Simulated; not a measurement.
# CaCN2, revPBE0: a self-consistent calculation at fixed positions

Program: an electronic-structure code (development build), plane waves with its own PAW datasets. The cell is strained, with displaced atoms. It was generated, and needn't be a real material.

## Input

Lengths are in Å, energies in eV and positions fractional. Keys for the starting density, mixing and convergence are left out.

```yaml
crystal:
  lattice:
    - [1.53052, -3.492254, -0.027604]
    - [-0.034526, 1.989779, -3.15674]
    - [3.687985, 3.3816, 0.011715]
  atoms:
    - { symbol: Ca, position: [0.986365, 0.983645, 0.985236] }
    - { symbol: C, position: [0.486217, 0.492947, 0.499289] }
    - { symbol: "N", position: [0.372527, 0.626007, 0.10386] }
    - { symbol: "N", position: [0.615201, 0.382211, 0.878328] }
kpoints:
  mp_grid: { grid: [3, 3, 2], shift: [0, 0, 0] }
magnetization:
  spin_polarized: false
scf:
  occupations: { method: methfessel_paxton, width: 0.1963 }
hamiltonian:
  pseudopotentials: { kind: paw }
  xc: revpbe0
basis:
  ecutwfc: 420
```

## Result

The hybrid ran on the mesh above. Its free energy and density were then corrected to a 6×6×4 mesh, by adding the change that a revPBE run showed between the two meshes.

- Free energy: -2833.6056 eV per cell, -708.4014 eV per atom (its zero depends on the PAW datasets)
- Valence electrons: 24
- k-points at the start of the run: 10
- Spin: not polarised

Electrons near each atom are the smooth valence density's integral over a sphere (radii in Å: Ca 1.40, C 1.06, N 1.02). The spheres may overlap, only waves up to 11 Å⁻¹ are summed, and the values aren't ionic charges.

| Atom | Electrons |
|---|---|
| Ca 1 | 8.97 |
| C 2 | 3.20 |
| N 3 | 4.60 |
| N 4 | 4.64 |

Long-wave Fourier components of the smooth valence density, as the integral over the cell of the density times exp(-iG·r), in electrons:

| h k l | d, Å | Re | Im |
|---|---|---|---|
| 0 0 1 | 4.602 | 11.0 | 1.02 |
| 1 0 0 | 3.274 | -1.50 | 0.12 |
| 0 1 0 | 3.170 | -1.44 | 0.64 |
| 1 -1 -1 | 3.130 | -0.70 | -0.77 |
| 1 -1 0 | 2.991 | 8.04 | 0.01 |
| 0 1 1 | 2.955 | 6.96 | 1.16 |
| 1 0 -1 | 2.939 | 7.04 | 0.13 |
| 1 0 1 | 2.460 | 0.79 | 0.47 |
| 0 1 -1 | 2.364 | 0.83 | 0.54 |
| 1 -1 -2 | 2.314 | 0.71 | -0.61 |
| 0 0 2 | 2.301 | 6.47 | 0.89 |
| 1 -1 1 | 2.152 | 5.99 | 0.64 |
| 0 1 2 | 2.114 | 5.22 | 1.29 |
| 1 0 -2 | 2.073 | 5.22 | -0.69 |

This state isn't known to be the ground state.
